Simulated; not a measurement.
# SCs, a composed functional: a self-consistent calculation at fixed positions

Program: an electronic-structure code (development build), plane waves with its own PAW datasets. The system is an isolated atom, molecule or cluster in a periodic box.

## Input

Lengths are in Å, energies in eV and positions fractional. Keys for the starting density, mixing and convergence are left out.

```yaml
crystal:
  lattice:
    - [10.252948, 0.0, 0.0]
    - [0.0, 13.009624, 0.0]
    - [0.0, 0.0, 13.939874]
  atoms:
    - { symbol: S, position: [0.460358814, 0.622831114, 0.637117434], spin: 2.0 }
    - { symbol: Cs, position: [0.539641186, 0.377168886, 0.362882566], spin: -1.0 }
kpoints:
  mp_grid: { grid: [1, 1, 1], shift: [0.0, 0.0, 0.0] }
magnetization:
  spin_polarized: true
scf:
  occupations: { method: gaussian, width: 0.0729 }
hamiltonian:
  pseudopotentials: { kind: paw }
  xc: { exchange: pbe, correlation: pbe }
basis:
  ecutwfc: 420
```

## Result

- Free energy: -6570.6603 eV per cell, -3285.3302 eV per atom (its zero depends on the PAW datasets)
- Energy extrapolated to zero smearing: -6570.6577 eV per cell
- Valence electrons: 15
- k-points at the start of the run: 1
- Spin: collinear
- Total spin moment of the cell: about 1.0 μB

Electrons near each atom are the smooth valence density's integral over a sphere (radii in Å: S 1.32, Cs 1.40). The spheres may overlap, only waves up to 11 Å⁻¹ are summed, and the values aren't ionic charges. The spin moments are the program's own, from other spheres that don't overlap.

| Atom | Electrons | Spin moment, μB |
|---|---|---|
| S 1 | 4.89 | 1.16 |
| Cs 2 | 6.65 | -0.06 |

Long-wave Fourier components of the smooth valence density, as its integral over the cell times exp(-iG·r), in electrons:

| h k l | d, Å | Re | Im |
|---|---|---|---|
| 0 0 1 | 13.940 | -9.31 | -1.16 |
| 0 1 0 | 13.010 | -10.2 | -1.06 |
| 1 0 0 | 10.253 | -13.3 | 0.34 |
| 0 1 1 | 9.511 | -0.76 | 1.39 |
| 0 1 -1 | 9.511 | 13.4 | -0.14 |
| 1 0 1 | 8.259 | 10.7 | 0.78 |
| 1 0 -1 | 8.259 | 5.84 | -1.21 |
| 1 1 0 | 8.053 | 11.3 | 0.68 |
| 1 -1 0 | 8.053 | 6.81 | -1.15 |
| 1 1 1 | 6.973 | -2.35 | -1.23 |
| 1 1 -1 | 6.973 | -11.7 | 0.45 |
| 1 -1 1 | 6.973 | -12.2 | 0.21 |
| 1 -1 -1 | 6.973 | 3.70 | 1.18 |
| 0 0 2 | 6.970 | -1.80 | 1.33 |

This state isn't known to be the ground state.
